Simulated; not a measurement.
# CdGa2As2, r2SCAN: a self-consistent calculation at fixed positions

Program: an electronic-structure code (development build), plane waves with its own PAW datasets. The cell is a known structure type with other elements put in, at an estimated volume. It was generated, and needn't be a real material.

## Input

Lengths are in Å, energies in eV and positions fractional. Keys for the starting density, mixing and convergence are left out.

```yaml
crystal:
  lattice:
    - [4.261846, 4.261846, 0.0]
    - [4.261846, -4.261846, 0.0]
    - [0.0, 0.0, -4.117293]
  atoms:
    - { symbol: Cd, position: [0.0, 0.0, 0.0] }
    - { symbol: Ga, position: [0.25, 0.75, 0.0] }
    - { symbol: Ga, position: [0.75, 0.25, 0.0] }
    - { symbol: As, position: [0.233, 0.233, 0.5] }
    - { symbol: As, position: [0.767, 0.767, 0.5] }
kpoints:
  mp_grid: { grid: [3, 3, 5], shift: [0.5, 0.5, 0.5] }
magnetization:
  spin_polarized: false
scf:
  occupations: { method: fermi_dirac, width: 0.1367 }
  lower_state_search: "off"
hamiltonian:
  pseudopotentials: { kind: paw }
  xc: r2scan
basis:
  ecutwfc: 500
```

## Result

- Free energy: -25571.4914 eV per cell, -5114.2983 eV per atom (its zero depends on the PAW datasets)
- Energy extrapolated to zero smearing: -25571.3711 eV per cell
- Valence electrons: 76
- k-points at the start of the run: 12
- Spin: not polarised

Electrons near each atom are the smooth valence density's integral over a sphere (radii in Å: Cd 1.40, Ga 1.40, As 1.40). The spheres may overlap, only waves up to 11 Å⁻¹ are summed, and the values aren't ionic charges.

| Atom | Electrons |
|---|---|
| Cd 1 | 19.27 |
| Ga 2 | 11.94 |
| Ga 3 | 11.94 |
| As 4 | 13.64 |
| As 5 | 13.64 |

Long-wave Fourier components of the smooth valence density, as its integral over the cell times exp(-iG·r), in electrons:

| h k l | d, Å | Re | Im |
|---|---|---|---|
| 0 1 0 | 6.027 | 20.7 | 0.00 |
| 1 0 0 | 6.027 | 20.7 | 0.00 |
| 1 1 0 | 4.262 | 13.6 | 0.00 |
| 1 -1 0 | 4.262 | 19.2 | 0.00 |
| 0 0 1 | 4.117 | 12.8 | 0.00 |
| 0 1 1 | 3.400 | 12.2 | 0.00 |
| 0 1 -1 | 3.400 | 12.2 | 0.00 |
| 1 0 1 | 3.400 | 12.2 | 0.00 |
| 1 0 -1 | 3.400 | 12.2 | 0.00 |
| 0 2 0 | 3.014 | -24.1 | 0.00 |
| 2 0 0 | 3.014 | -24.1 | 0.00 |
| 1 1 1 | 2.961 | 50.7 | 0.00 |
| 1 1 -1 | 2.961 | 50.7 | 0.00 |
| 1 -1 1 | 2.961 | -24.3 | 0.00 |

This state isn't known to be the ground state.
